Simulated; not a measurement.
# RuSr2H6, PBE: a self-consistent calculation at fixed positions

Program: an electronic-structure code (development build), plane waves with its own PAW datasets. The cell is strained, with displaced atoms. It was generated, and needn't be a real material.

## Input

Lengths are in Å, energies in eV and positions fractional. Keys for the starting density, mixing and convergence are left out.

```yaml
crystal:
  lattice:
    - [0.129237, 3.704136, 3.688817]
    - [3.776813, -0.023222, 3.841276]
    - [3.783742, 3.863523, -0.030151]
  atoms:
    - { symbol: Ru, position: [0.975991, 0.033449, 0.001145] }
    - { symbol: Sr, position: [0.267806, 0.225044, 0.243065] }
    - { symbol: Sr, position: [0.747008, 0.746651, 0.764827] }
    - { symbol: H, position: [0.761728, 0.218321, 0.246692] }
    - { symbol: H, position: [0.237137, 0.762136, 0.225459] }
    - { symbol: H, position: [0.221383, 0.794772, 0.773039] }
    - { symbol: H, position: [0.761331, 0.209803, 0.793128] }
    - { symbol: H, position: [0.248588, 0.22793, 0.755135] }
    - { symbol: H, position: [0.792093, 0.757288, 0.249932] }
kpoints:
  mp_grid: { grid: [4, 4, 4], shift: [0.5, 0.5, 0.5] }
magnetization:
  spin_polarized: false
scf:
  occupations: { method: fermi_dirac }
  lower_state_search: "off"
hamiltonian:
  pseudopotentials: { kind: paw }
  xc: pbe
basis:
  ecutwfc: 420
```

## Result

- Free energy: -13067.0180 eV per cell, -1451.8909 eV per atom (its zero depends on the PAW datasets)
- Energy extrapolated to zero smearing: -13067.0180 eV per cell
- Valence electrons: 42
- k-points at the start of the run: 32
- Spin: not polarised

Electrons near each atom are the smooth valence density's integral over a sphere (radii in Å: Ru 1.40, Sr 1.40, H 0.66). The spheres may overlap, only waves up to 11 Å⁻¹ are summed, and the values aren't ionic charges.

| Atom | Electrons |
|---|---|
| Ru 1 | 15.70 |
| Sr 2 | 8.09 |
| Sr 3 | 8.07 |
| H 4 | 0.74 |
| H 5 | 0.66 |
| H 6 | 0.69 |
| H 7 | 0.74 |
| H 8 | 0.68 |
| H 9 | 0.67 |

Long-wave Fourier components of the smooth valence density, as its integral over the cell times exp(-iG·r), in electrons:

| h k l | d, Å | Re | Im |
|---|---|---|---|
| 0 0 1 | 4.417 | 14.1 | -0.15 |
| 0 1 0 | 4.407 | 14.1 | -2.58 |
| 1 1 1 | 4.374 | 12.6 | -0.92 |
| 1 0 0 | 4.176 | 11.9 | 1.89 |
| 1 0 1 | 3.790 | 1.43 | 2.41 |
| 1 1 0 | 3.775 | 1.51 | -0.91 |
| 0 1 1 | 3.712 | 1.42 | -3.00 |
| 0 1 -1 | 2.743 | 15.6 | -1.09 |
| 1 1 2 | 2.703 | 15.4 | -0.65 |
| 1 2 1 | 2.693 | 15.1 | -1.18 |
| 2 1 1 | 2.611 | 14.8 | 0.73 |
| 1 -1 0 | 2.604 | 14.1 | 1.70 |
| 1 0 -1 | 2.603 | 14.6 | 1.23 |
| 1 0 2 | 2.329 | 5.99 | 1.11 |

This state isn't known to be the ground state.
